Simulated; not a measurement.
# LaRbO2, PBE: a self-consistent calculation at fixed positions

Program: an electronic-structure code (development build), plane waves with its own PAW datasets. The cell is a known structure type with other elements put in, at an estimated volume. It was generated, and needn't be a real material.

## Input

Lengths are in Å, energies in eV and positions fractional. Keys for the starting density, mixing and convergence are left out.

```yaml
crystal:
  lattice:
    - [1.863403, 3.227509, 0.0]
    - [-1.863403, 3.227509, 0.0]
    - [0.0, -2.151673, 6.685992]
  atoms:
    - { symbol: La, position: [0.5, 0.5, 0.5] }
    - { symbol: Rb, position: [0.0, 0.0, 0.0] }
    - { symbol: O, position: [0.22, 0.22, 0.66] }
    - { symbol: O, position: [0.78, 0.78, 0.34] }
kpoints:
  mp_grid: { grid: [6, 6, 3], shift: [0.0, 0.0, 0.0] }
magnetization:
  spin_polarized: false
scf:
  occupations: { method: fermi_dirac, width: 0.0156 }
  lower_state_search: "off"
hamiltonian:
  pseudopotentials: { kind: paw }
  xc: pbe
basis:
  ecutwfc: 420
```

## Result

- Free energy: -10657.5327 eV per cell, -2664.3832 eV per atom (its zero depends on the PAW datasets)
- Energy extrapolated to zero smearing: -10657.5327 eV per cell
- Valence electrons: 32
- k-points at the start of the run: 34
- Spin: not polarised

Electrons near each atom are the smooth valence density's integral over a sphere (radii in Å: La 1.40, Rb 1.40, O 0.95). The spheres may overlap, only waves up to 11 Å⁻¹ are summed, and the values aren't ionic charges.

| Atom | Electrons |
|---|---|
| La 1 | 8.38 |
| Rb 2 | 7.47 |
| O 3 | 5.64 |
| O 4 | 5.64 |

Long-wave Fourier components of the smooth valence density, as its integral over the cell times exp(-iG·r), in electrons:

| h k l | d, Å | Re | Im |
|---|---|---|---|
| 0 0 1 | 6.686 | -7.62 | 0.00 |
| 0 0 2 | 3.343 | 5.28 | 0.00 |
| 0 1 0 | 3.187 | 1.82 | 0.00 |
| 1 0 0 | 3.187 | 1.82 | 0.00 |
| 1 1 -1 | 3.187 | 1.82 | 0.00 |
| 0 1 -1 | 3.072 | -0.15 | 0.00 |
| 1 0 -1 | 3.072 | -0.15 | 0.00 |
| 1 1 0 | 3.072 | -0.15 | 0.00 |
| 0 1 1 | 2.714 | 13.3 | 0.00 |
| 1 0 1 | 2.714 | 13.3 | 0.00 |
| 1 1 -2 | 2.714 | 13.3 | 0.00 |
| 0 1 -2 | 2.515 | 6.63 | 0.00 |
| 1 0 -2 | 2.515 | 6.63 | 0.00 |
| 1 1 1 | 2.515 | 6.63 | 0.00 |

This state isn't known to be the ground state.
